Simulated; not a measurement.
# O4K2Ni, r2SCAN +U: a self-consistent calculation at fixed positions

Program: an electronic-structure code (development build), plane waves with its own PAW datasets. The cell is a known structure type with other elements put in, at an estimated volume. It was generated, and needn't be a real material.

## Input

Lengths are in Å, energies in eV and positions fractional. Keys for the starting density, mixing and convergence are left out.

```yaml
crystal:
  lattice:
    - [0.0, 4.15842978, 0.0]
    - [4.15842978, 0.0, 0.0]
    - [2.07921489, 2.07921489, -6.71906121]
  atoms:
    - { symbol: O, position: [0.172, 0.172, 0.656] }
    - { symbol: O, position: [0.828, 0.828, 0.344] }
    - { symbol: K, position: [0.3524, 0.3524, 0.2952] }
    - { symbol: K, position: [0.6476, 0.6476, 0.7048] }
    - { symbol: Ni, position: [0.0, 0.0, 0.0] }
    - { symbol: O, position: [0.5, 0.0, 0.0] }
    - { symbol: O, position: [0.0, 0.5, 0.0] }
kpoints:
  mp_grid: { grid: [5, 5, 3], shift: [0.0, 0.0, 0.0] }
magnetization:
  spin_polarized: true
scf:
  occupations: { method: gaussian, width: 0.0234 }
hamiltonian:
  pseudopotentials: { kind: paw }
  xc: r2scan
  hubbard:
    projectors: all-electron-ortho-atomic
    sites: [{ species: Ni, l: d, u_eff: 5.68 }]
basis:
  ecutwfc: 500
```

## Result

- Free energy: -11197.0854 eV per cell, -1599.5836 eV per atom (its zero depends on the PAW datasets)
- Energy extrapolated to zero smearing: -11197.0854 eV per cell
- Valence electrons: 60
- k-points at the start of the run: 38 (the crystal's symmetry wasn't imposed)
- Spin: collinear
- Total spin moment of the cell: about 6.0 μB

Electrons near each atom are the smooth valence density's integral over a sphere (radii in Å: O 0.95, K 1.40, Ni 1.38). The spheres may overlap, only waves up to 11 Å⁻¹ are summed, and the values aren't ionic charges. The spin moments are the program's own, from other spheres that don't overlap.

| Atom | Electrons | Spin moment, μB |
|---|---|---|
| O 1 | 5.36 | 0.98 |
| O 2 | 5.36 | 0.98 |
| K 3 | 7.88 | 0.01 |
| K 4 | 7.88 | 0.01 |
| Ni 5 | 17.25 | 1.80 |
| O 6 | 5.43 | 0.88 |
| O 7 | 5.43 | 0.89 |

Eigenvalues of the Hubbard occupation matrices (spin up; spin down):

- Ni 5 3d: 1.00 1.00 1.00 1.00 1.00; 0.10 0.12 0.98 0.98 0.99

Long-wave Fourier components of the smooth valence density, as its integral over the cell times exp(-iG·r), in electrons:

| h k l | d, Å | Re | Im |
|---|---|---|---|
| 0 0 1 | 6.719 | 17.4 | 0.00 |
| 0 1 0 | 3.973 | 12.3 | 0.00 |
| 0 1 1 | 3.973 | 12.3 | 0.00 |
| 1 0 0 | 3.973 | 12.2 | 0.00 |
| 1 0 1 | 3.973 | 12.2 | 0.00 |
| 0 0 2 | 3.360 | 10.6 | 0.00 |
| 0 1 2 | 3.048 | 14.1 | 0.00 |
| 0 1 -1 | 3.048 | 14.1 | 0.00 |
| 1 0 2 | 3.048 | 14.3 | 0.00 |
| 1 0 -1 | 3.048 | 14.3 | 0.00 |
| 1 1 1 | 2.941 | 23.3 | 0.00 |
| 1 -1 0 | 2.941 | 23.3 | 0.00 |
| 1 1 0 | 2.694 | -2.59 | 0.00 |
| 1 1 2 | 2.694 | -2.59 | 0.00 |

This state isn't known to be the ground state.
